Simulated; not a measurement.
# As2Te2I2, a composed functional: a self-consistent calculation at fixed positions

Program: an electronic-structure code (development build), plane waves with its own PAW datasets. The cell is a known structure type with other elements put in, at an estimated volume, with no exact symmetry. It was generated, and needn't be a real material.

## Input

Lengths are in Å, energies in eV and positions fractional. Keys for the starting density, mixing and convergence are left out.

```yaml
crystal:
  lattice:
    - [7.7593551, 0.01204253, 0.01736837]
    - [0.4378631, 6.11654032, 4.04316898]
    - [-1.20022583, -1.04252572, 4.03839745]
  atoms:
    - { symbol: As, position: [0.720221, 0.504823, 0.629252] }
    - { symbol: As, position: [0.241179, 0.479222, 0.371449] }
    - { symbol: Te, position: [0.134944, 0.250233, 0.984924] }
    - { symbol: Te, position: [0.921084, 0.73466, 0.136288] }
    - { symbol: I, position: [0.649313, 0.222769, 0.219681] }
    - { symbol: I, position: [0.31159, 0.780805, 0.783208] }
kpoints:
  mp_grid: { grid: [3, 3, 5], shift: [0.5, 0.0, 0.5] }
magnetization:
  spin_polarized: false
scf:
  occupations: { method: fermi_dirac, width: 0.0541 }
  lower_state_search: "off"
hamiltonian:
  pseudopotentials: { kind: paw }
  xc: { exchange: { rpw86: 0.66, pbe: 0.34 }, correlation: lda }
basis:
  ecutwfc: 420
```

## Result

- Free energy: -39192.7266 eV per cell, -6532.1211 eV per atom (its zero depends on the PAW datasets)
- Energy extrapolated to zero smearing: -39192.7263 eV per cell
- Valence electrons: 96
- k-points at the start of the run: 23
- Spin: not polarised

Electrons near each atom are the smooth valence density's integral over a sphere (radii in Å: As 1.40, Te 1.40, I 1.40). The spheres may overlap, only waves up to 11 Å⁻¹ are summed, and the values aren't ionic charges.

| Atom | Electrons |
|---|---|
| As 1 | 13.49 |
| As 2 | 13.73 |
| Te 3 | 13.97 |
| Te 4 | 13.95 |
| I 5 | 15.04 |
| I 6 | 15.06 |

Long-wave Fourier components of the smooth valence density, as its integral over the cell times exp(-iG·r), in electrons:

| h k l | d, Å | Re | Im |
|---|---|---|---|
| 1 0 0 | 7.369 | 5.45 | -6.01 |
| 0 1 0 | 6.931 | -23.0 | -1.43 |
| 1 1 0 | 5.495 | 4.08 | 4.61 |
| 1 -1 0 | 4.696 | -7.47 | -6.35 |
| 0 1 1 | 4.041 | 0.48 | -1.97 |
| 1 0 -1 | 4.032 | 3.44 | 1.01 |
| 0 0 1 | 3.945 | 7.82 | -7.52 |
| 1 -1 -1 | 3.934 | 4.37 | 2.22 |
| 2 0 0 | 3.684 | -28.8 | -9.90 |
| 2 1 0 | 3.487 | -19.6 | 7.52 |
| 0 2 0 | 3.465 | -20.6 | 0.66 |
| 1 2 0 | 3.343 | 4.33 | 3.27 |
| 1 1 1 | 3.250 | 27.6 | 6.56 |
| 2 0 -1 | 3.234 | 22.4 | 6.78 |

This state isn't known to be the ground state.
